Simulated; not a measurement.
# Hf4CuSi4, a composed functional: a self-consistent calculation at fixed positions

Program: an electronic-structure code (development build), plane waves with its own PAW datasets. The cell is strained, with displaced atoms. It was generated, and needn't be a real material.

## Input

Lengths are in Å, energies in eV and positions fractional. Keys for the starting density, mixing and convergence are left out.

```yaml
crystal:
  lattice:
    - [-0.005833, 3.768818, -0.011325]
    - [4.88755, -1.89195, 0.018841]
    - [-1.939902, 1.911936, -8.223935]
  atoms:
    - { symbol: Hf, position: [0.095545, 0.849002, 0.626892] }
    - { symbol: Hf, position: [0.91572, 0.170663, 0.378824] }
    - { symbol: Hf, position: [0.812114, 0.359369, 0.828075] }
    - { symbol: Hf, position: [0.247976, 0.671835, 0.159211] }
    - { symbol: Cu, position: [0.038028, 0.975064, 0.985109] }
    - { symbol: Si, position: [0.369462, 0.370303, 0.623273] }
    - { symbol: Si, position: [0.574817, 0.60299, 0.383515] }
    - { symbol: Si, position: [0.476218, 0.760674, 0.854408] }
    - { symbol: Si, position: [0.520667, 0.240526, 0.153481] }
kpoints:
  mp_grid: { grid: [3, 2, 1], shift: [0, 0, 0] }
magnetization:
  spin_polarized: false
scf:
  occupations: { method: cold, width: 0.0367 }
hamiltonian:
  pseudopotentials: { kind: paw }
  xc:
    exchange: pbe
    correlation: pbe
    exx: [{ coeff: 0.328, omega: 1.116 }, { coeff: 0.102 }]
basis:
  ecutwfc: 420
```

## Result

The hybrid ran on the mesh above. Its free energy and density were then corrected to a 5×4×3 mesh, by adding the change that a PBE run showed between the two meshes.

- Free energy: -72057.3937 eV per cell, -8006.3771 eV per atom (its zero depends on the PAW datasets)
- Valence electrons: 139
- k-points at the start of the run: 4
- Spin: not polarised

Electrons near each atom are the smooth valence density's integral over a sphere (radii in Å: Hf 1.40, Cu 1.40, Si 1.40). The spheres may overlap, only waves up to 11 Å⁻¹ are summed, and the values aren't ionic charges.

| Atom | Electrons |
|---|---|
| Hf 1 | 24.02 |
| Hf 2 | 24.03 |
| Hf 3 | 24.14 |
| Hf 4 | 23.99 |
| Cu 5 | 18.96 |
| Si 6 | 3.91 |
| Si 7 | 3.78 |
| Si 8 | 3.90 |
| Si 9 | 3.73 |

Long-wave Fourier components of the smooth valence density, as its integral over the cell times exp(-iG·r), in electrons:

| h k l | d, Å | Re | Im |
|---|---|---|---|
| 0 0 1 | 8.213 | 7.19 | 3.34 |
| 0 1 0 | 4.751 | 12.4 | 3.26 |
| 0 1 -1 | 4.601 | -12.1 | 6.72 |
| 0 0 2 | 4.106 | -4.54 | 1.48 |
| 0 1 1 | 3.753 | -4.92 | 6.34 |
| 0 1 -2 | 3.540 | -28.7 | 3.92 |
| 1 -1 1 | 3.494 | 31.4 | -4.28 |
| 1 0 0 | 3.482 | 49.1 | -6.75 |
| 1 0 1 | 3.370 | -19.1 | 2.86 |
| 1 -1 0 | 3.366 | -18.0 | -2.51 |
| 1 -1 2 | 3.082 | 4.60 | -3.00 |
| 1 0 -1 | 3.063 | 10.8 | -11.8 |
| 1 0 2 | 2.848 | -35.3 | 3.73 |
| 1 -1 -1 | 2.837 | -37.2 | -4.41 |

This state isn't known to be the ground state.
